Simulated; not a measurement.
# Ni2LaB2, PBE: a self-consistent calculation at fixed positions

Program: an electronic-structure code (development build), plane waves with its own PAW datasets. The cell is a known structure type with other elements put in, then strained and with its atoms displaced. It was generated, and needn't be a real material.

## Input

Lengths are in Å, energies in eV and positions fractional. Keys for the starting density, mixing and convergence are left out.

```yaml
crystal:
  lattice:
    - [0.027819, 3.920821, -0.040219]
    - [3.872565, 0.027819, -0.00943]
    - [1.961337, 2.021851, -4.525036]
  atoms:
    - { symbol: Ni, position: [0.715779, 0.280776, 0.488094] }
    - { symbol: Ni, position: [0.236354, 0.757476, 0.490334] }
    - { symbol: La, position: [0.018485, 0.991144, 0.007458] }
    - { symbol: B, position: [0.377226, 0.398636, 0.238959] }
    - { symbol: B, position: [0.660993, 0.633142, 0.750408] }
kpoints:
  mp_grid: { grid: [5, 5, 4], shift: [0.5, 0.5, 0.0] }
magnetization:
  spin_polarized: false
scf:
  occupations: { method: fermi_dirac }
  lower_state_search: "off"
hamiltonian:
  pseudopotentials: { kind: paw }
  xc: pbe
basis:
  ecutwfc: 420
```

## Result

- Free energy: -18241.9930 eV per cell, -3648.3986 eV per atom (its zero depends on the PAW datasets)
- Energy extrapolated to zero smearing: -18241.9090 eV per cell
- Valence electrons: 53
- k-points at the start of the run: 51
- Spin: not polarised

Electrons near each atom are the smooth valence density's integral over a sphere (radii in Å: Ni 1.38, La 1.40, B 1.15). The spheres may overlap, only waves up to 11 Å⁻¹ are summed, and the values aren't ionic charges.

| Atom | Electrons |
|---|---|
| Ni 1 | 17.80 |
| Ni 2 | 17.84 |
| La 3 | 8.33 |
| B 4 | 2.64 |
| B 5 | 2.57 |

Long-wave Fourier components of the smooth valence density, as its integral over the cell times exp(-iG·r), in electrons:

| h k l | d, Å | Re | Im |
|---|---|---|---|
| 0 0 1 | 4.499 | -24.5 | -2.46 |
| 1 0 1 | 3.621 | 4.54 | -0.16 |
| 1 0 0 | 3.567 | 1.20 | -0.64 |
| 0 1 1 | 3.563 | 4.78 | 0.12 |
| 0 1 0 | 3.551 | 0.54 | 0.81 |
| 1 1 1 | 2.775 | -20.3 | -3.40 |
| 1 -1 0 | 2.735 | -19.2 | -7.52 |
| 1 0 2 | 2.406 | 1.59 | -1.12 |
| 1 1 2 | 2.381 | 26.1 | 3.54 |
| 0 1 2 | 2.377 | 2.15 | -0.14 |
| 0 1 -1 | 2.366 | 5.28 | -0.25 |
| 1 0 -1 | 2.359 | 4.92 | -0.28 |
| 1 -1 1 | 2.349 | 24.6 | 7.27 |
| 1 1 0 | 2.343 | 25.8 | 0.62 |

This state isn't known to be the ground state.
